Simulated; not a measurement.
# Tb2O4, PBE +U: a self-consistent calculation at fixed positions

Program: an electronic-structure code (development build), plane waves with its own PAW datasets. The cell is a known structure type with other elements put in, at an estimated volume. It was generated, and needn't be a real material.

## Input

Lengths are in Å, energies in eV and positions fractional. Keys for the starting density, mixing and convergence are left out.

```yaml
crystal:
  lattice:
    - [2.62660022, 2.62660022, 0.0]
    - [-2.62660022, 2.62660022, 0.0]
    - [0.0, 0.0, 5.25320045]
  atoms:
    - { symbol: Tb, position: [0.0, 0.0, 0.0], spin: 7.0 }
    - { symbol: Tb, position: [0.5, 0.5, 0.5], spin: 7.0 }
    - { symbol: O, position: [0.5, 0.0, 0.25] }
    - { symbol: O, position: [0.0, 0.5, 0.75] }
    - { symbol: O, position: [0.5, 0.0, 0.75] }
    - { symbol: O, position: [0.0, 0.5, 0.25] }
kpoints:
  mp_grid: { grid: [5, 5, 4], shift: [0.0, 0.0, 0.0] }
magnetization:
  spin_polarized: true
scf:
  occupations: { method: fermi_dirac, width: 0.0804 }
  lower_state_search: full
hamiltonian:
  pseudopotentials: { kind: paw }
  xc: pbe
  hubbard:
    projectors: all-electron-ortho-atomic
    sites: [{ species: Tb, l: f, u_eff: 6.09 }]
basis:
  ecutwfc: 420
```

## Result

- Free energy: -22162.0883 eV per cell, -3693.6814 eV per atom (its zero depends on the PAW datasets)
- Energy extrapolated to zero smearing: -22162.0465 eV per cell
- Valence electrons: 62
- k-points at the start of the run: 51 (the crystal's symmetry wasn't imposed)
- Spin: collinear
- Total spin moment of the cell: about 0.0 μB

Electrons near each atom are the smooth valence density's integral over a sphere (radii in Å: Tb 1.40, O 0.95). The spheres may overlap, only waves up to 11 Å⁻¹ are summed, and the values aren't ionic charges. The spin moments are the program's own, from other spheres that don't overlap.

| Atom | Electrons | Spin moment, μB |
|---|---|---|
| Tb 1 | 16.93 | -6.26 |
| Tb 2 | 16.93 | 6.26 |
| O 3 | 5.71 | 0.00 |
| O 4 | 5.71 | 0.00 |
| O 5 | 5.71 | 0.00 |
| O 6 | 5.71 | 0.00 |

Long-wave Fourier components of the smooth valence density, as its integral over the cell times exp(-iG·r), in electrons:

| h k l | d, Å | Re | Im |
|---|---|---|---|
| 0 1 1 | 3.033 | 23.1 | 0.00 |
| 0 1 -1 | 3.033 | 23.1 | 0.00 |
| 1 0 1 | 3.033 | 23.1 | 0.00 |
| 1 0 -1 | 3.033 | 23.1 | 0.00 |
| 0 0 2 | 2.627 | 3.89 | 0.00 |
| 1 1 0 | 2.627 | 3.89 | 0.00 |
| 1 -1 0 | 2.627 | 3.89 | 0.00 |
| 1 1 2 | 1.857 | 24.3 | 0.00 |
| 1 1 -2 | 1.857 | 24.3 | 0.00 |
| 1 -1 2 | 1.857 | 24.3 | 0.00 |
| 1 -1 -2 | 1.857 | 24.3 | 0.00 |
| 0 2 0 | 1.857 | 24.3 | 0.00 |
| 2 0 0 | 1.857 | 24.3 | 0.00 |
| 0 1 3 | 1.584 | 10.1 | 0.00 |

This state isn't known to be the ground state. An open f shell has many self-consistent states, and a run often ends in a higher one.
